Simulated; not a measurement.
# As2Ni2CuO8, a composed functional: a self-consistent calculation at fixed positions

Program: an electronic-structure code (development build), plane waves with its own PAW datasets. The cell is a known structure type with other elements put in, at an estimated volume. It was generated, and needn't be a real material.

## Input

Lengths are in Å, energies in eV and positions fractional. Keys for the starting density, mixing and convergence are left out.

```yaml
crystal:
  lattice:
    - [5.0540479, 0.0, 0.0]
    - [0.37788254, 6.63435078, 0.0]
    - [-1.97977324, -1.7045398, 4.57052905]
  atoms:
    - { symbol: As, position: [0.8647, 0.2761, 0.138] }
    - { symbol: As, position: [0.1353, 0.7239, 0.862] }
    - { symbol: Ni, position: [0.2303, 0.1857, 0.7357] }
    - { symbol: Ni, position: [0.7697, 0.8143, 0.2643] }
    - { symbol: Cu, position: [0.5, 0.5, 0.5] }
    - { symbol: O, position: [0.6336, 0.1554, 0.7986] }
    - { symbol: O, position: [0.3664, 0.8446, 0.2014] }
    - { symbol: O, position: [0.1838, 0.3332, 0.129] }
    - { symbol: O, position: [0.8162, 0.6668, 0.871] }
    - { symbol: O, position: [0.733, 0.5045, 0.2921] }
    - { symbol: O, position: [0.267, 0.4955, 0.7079] }
    - { symbol: O, position: [0.9082, 0.1212, 0.3429] }
    - { symbol: O, position: [0.0918, 0.8788, 0.6571] }
kpoints:
  mp_grid: { grid: [4, 3, 4], shift: [0.5, 0.0, 0.5] }
magnetization:
  spin_polarized: false
scf:
  occupations: { method: fermi_dirac }
  lower_state_search: "off"
hamiltonian:
  pseudopotentials: { kind: paw }
  xc: { exchange: rpw86, correlation: none }
basis:
  ecutwfc: 420
```

## Result

- Free energy: -32481.8386 eV per cell, -2498.6030 eV per atom (its zero depends on the PAW datasets)
- Energy extrapolated to zero smearing: -32481.6328 eV per cell
- Valence electrons: 133
- k-points at the start of the run: 24
- Spin: not polarised

Electrons near each atom are the smooth valence density's integral over a sphere (radii in Å: As 1.40, Ni 1.38, Cu 1.40, O 0.95). The spheres may overlap, only waves up to 11 Å⁻¹ are summed, and the values aren't ionic charges.

| Atom | Electrons |
|---|---|
| As 1 | 16.91 |
| As 2 | 16.91 |
| Ni 3 | 17.59 |
| Ni 4 | 17.59 |
| Cu 5 | 19.01 |
| O 6 | 5.79 |
| O 7 | 5.79 |
| O 8 | 5.79 |
| O 9 | 5.79 |
| O 10 | 5.84 |
| O 11 | 5.84 |
| O 12 | 5.81 |
| O 13 | 5.81 |

Long-wave Fourier components of the smooth valence density, as its integral over the cell times exp(-iG·r), in electrons:

| h k l | d, Å | Re | Im |
|---|---|---|---|
| 0 1 0 | 6.216 | -11.2 | 0.00 |
| 1 0 0 | 4.667 | 8.02 | 0.00 |
| 0 0 1 | 4.571 | -1.97 | 0.00 |
| 0 1 -1 | 4.511 | 3.09 | 0.00 |
| 1 0 -1 | 4.148 | -21.5 | 0.00 |
| 1 1 -1 | 3.917 | 2.03 | 0.00 |
| 1 -1 0 | 3.892 | 24.9 | 0.00 |
| 1 1 0 | 3.591 | 7.16 | 0.00 |
| 0 1 1 | 3.189 | 15.3 | 0.00 |
| 0 2 -1 | 3.128 | -62.4 | 0.00 |
| 1 -1 -1 | 3.118 | -49.2 | 0.00 |
| 0 2 0 | 3.108 | -21.5 | 0.00 |
| 1 2 -1 | 2.840 | 26.7 | 0.00 |
| 1 -1 1 | 2.829 | -7.36 | 0.00 |

This state isn't known to be the ground state.
